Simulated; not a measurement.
# Ba2MnSeO6, r2SCAN: a self-consistent calculation at fixed positions

Program: an electronic-structure code (development build), plane waves with its own PAW datasets. The cell is a known structure type with other elements put in, then strained and with its atoms displaced. It was generated, and needn't be a real material.

## Input

Lengths are in Å, energies in eV and positions fractional. Keys for the starting density, mixing and convergence are left out.

```yaml
crystal:
  lattice:
    - [-0.00457, 3.924674, 3.925327]
    - [3.925647, -0.000925, 3.921682]
    - [3.929639, 3.925022, -0.004917]
  atoms:
    - { symbol: Ba, position: [0.239501, 0.276615, 0.260616] }
    - { symbol: Ba, position: [0.736321, 0.733512, 0.733442] }
    - { symbol: Mn, position: [0.025987, 0.994091, 0.992385] }
    - { symbol: Se, position: [0.494295, 0.514866, 0.470658] }
    - { symbol: O, position: [0.728996, 0.258556, 0.262381] }
    - { symbol: O, position: [0.272888, 0.718098, 0.277648] }
    - { symbol: O, position: [0.298424, 0.719419, 0.728184] }
    - { symbol: O, position: [0.705751, 0.265705, 0.752378] }
    - { symbol: O, position: [0.260431, 0.312868, 0.71638] }
    - { symbol: O, position: [0.740684, 0.682262, 0.293747] }
kpoints:
  mp_grid: { grid: [4, 4, 4], shift: [0.0, 0.0, 0.0] }
magnetization:
  spin_polarized: false
scf:
  occupations: { method: fermi_dirac }
  lower_state_search: "off"
hamiltonian:
  pseudopotentials: { kind: paw }
  xc: r2scan
basis:
  ecutwfc: 500
```

## Result

- Free energy: -24721.6123 eV per cell, -2472.1612 eV per atom (its zero depends on the PAW datasets)
- Energy extrapolated to zero smearing: -24721.5037 eV per cell
- Valence electrons: 87
- k-points at the start of the run: 36
- Spin: not polarised

Electrons near each atom are the smooth valence density's integral over a sphere (radii in Å: Ba 1.40, Mn 1.40, Se 1.40, O 0.95). The spheres may overlap, only waves up to 11 Å⁻¹ are summed, and the values aren't ionic charges.

| Atom | Electrons |
|---|---|
| Ba 1 | 7.50 |
| Ba 2 | 7.51 |
| Mn 3 | 14.30 |
| Se 4 | 18.42 |
| O 5 | 5.79 |
| O 6 | 5.97 |
| O 7 | 5.81 |
| O 8 | 5.72 |
| O 9 | 5.86 |
| O 10 | 5.94 |

Long-wave Fourier components of the smooth valence density, as its integral over the cell times exp(-iG·r), in electrons:

| h k l | d, Å | Re | Im |
|---|---|---|---|
| 0 0 1 | 4.538 | -5.80 | -1.49 |
| 1 0 0 | 4.538 | -5.91 | -2.36 |
| 0 1 0 | 4.532 | -9.16 | 1.36 |
| 1 1 1 | 4.531 | -1.68 | -2.32 |
| 0 1 1 | 3.930 | 24.0 | 0.64 |
| 1 1 0 | 3.926 | 24.8 | -1.69 |
| 1 0 1 | 3.925 | 23.7 | -0.35 |
| 1 0 -1 | 2.780 | 17.5 | -1.17 |
| 1 -1 0 | 2.777 | 17.4 | 0.92 |
| 1 1 2 | 2.777 | 16.6 | 3.02 |
| 0 1 -1 | 2.776 | 18.8 | -4.36 |
| 2 1 1 | 2.775 | 17.2 | -1.15 |
| 1 2 1 | 2.774 | 18.5 | 0.06 |
| 1 -1 -1 | 2.371 | 0.73 | -2.61 |

This state isn't known to be the ground state.
